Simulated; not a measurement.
# Tl, PBE: a self-consistent calculation at fixed positions

Program: an electronic-structure code (development build), plane waves with its own PAW datasets. The cell is a known structure type with other elements put in, at an estimated volume. It was generated, and needn't be a real material.

## Input

Lengths are in Å, energies in eV and positions fractional. Keys for the starting density, mixing and convergence are left out.

```yaml
crystal:
  lattice:
    - [-2.455679, 2.455679, 2.455679]
    - [2.455679, -2.455679, 2.455679]
    - [2.455679, 2.455679, -2.455679]
  atoms:
    - { symbol: Tl, position: [0.0, 0.0, 0.0] }
kpoints:
  mp_grid: { grid: [5, 5, 5], shift: [0.0, 0.0, 0.0] }
magnetization:
  spin_polarized: false
scf:
  occupations: { method: fermi_dirac }
  lower_state_search: "off"
hamiltonian:
  pseudopotentials: { kind: paw }
  xc: pbe
basis:
  ecutwfc: 420
```

## Result

- Free energy: -11443.6348 eV per cell, -11443.6348 eV per atom (its zero depends on the PAW datasets)
- Energy extrapolated to zero smearing: -11443.6168 eV per cell
- Valence electrons: 13
- k-points at the start of the run: 10
- Spin: not polarised

Electrons near each atom are the smooth valence density's integral over a sphere (radii in Å: Tl 1.40). The spheres may overlap, only waves up to 11 Å⁻¹ are summed, and the values aren't ionic charges.

| Atom | Electrons |
|---|---|
| Tl 1 | 11.11 |

Long-wave Fourier components of the smooth valence density, as its integral over the cell times exp(-iG·r), in electrons:

| h k l | d, Å | Re | Im |
|---|---|---|---|
| 0 0 1 | 3.473 | 7.90 | 0.00 |
| 0 1 0 | 3.473 | 7.90 | 0.00 |
| 0 1 -1 | 3.473 | 7.90 | 0.00 |
| 1 0 0 | 3.473 | 7.90 | 0.00 |
| 1 0 -1 | 3.473 | 7.90 | 0.00 |
| 1 -1 0 | 3.473 | 7.90 | 0.00 |
| 1 1 -1 | 2.456 | 5.41 | 0.00 |
| 1 -1 1 | 2.456 | 5.41 | 0.00 |
| 1 -1 -1 | 2.456 | 5.41 | 0.00 |
| 0 1 1 | 2.005 | 3.87 | 0.00 |
| 0 1 -2 | 2.005 | 3.87 | 0.00 |
| 0 2 -1 | 2.005 | 3.87 | 0.00 |
| 1 0 1 | 2.005 | 3.87 | 0.00 |
| 1 0 -2 | 2.005 | 3.87 | 0.00 |

This state isn't known to be the ground state.
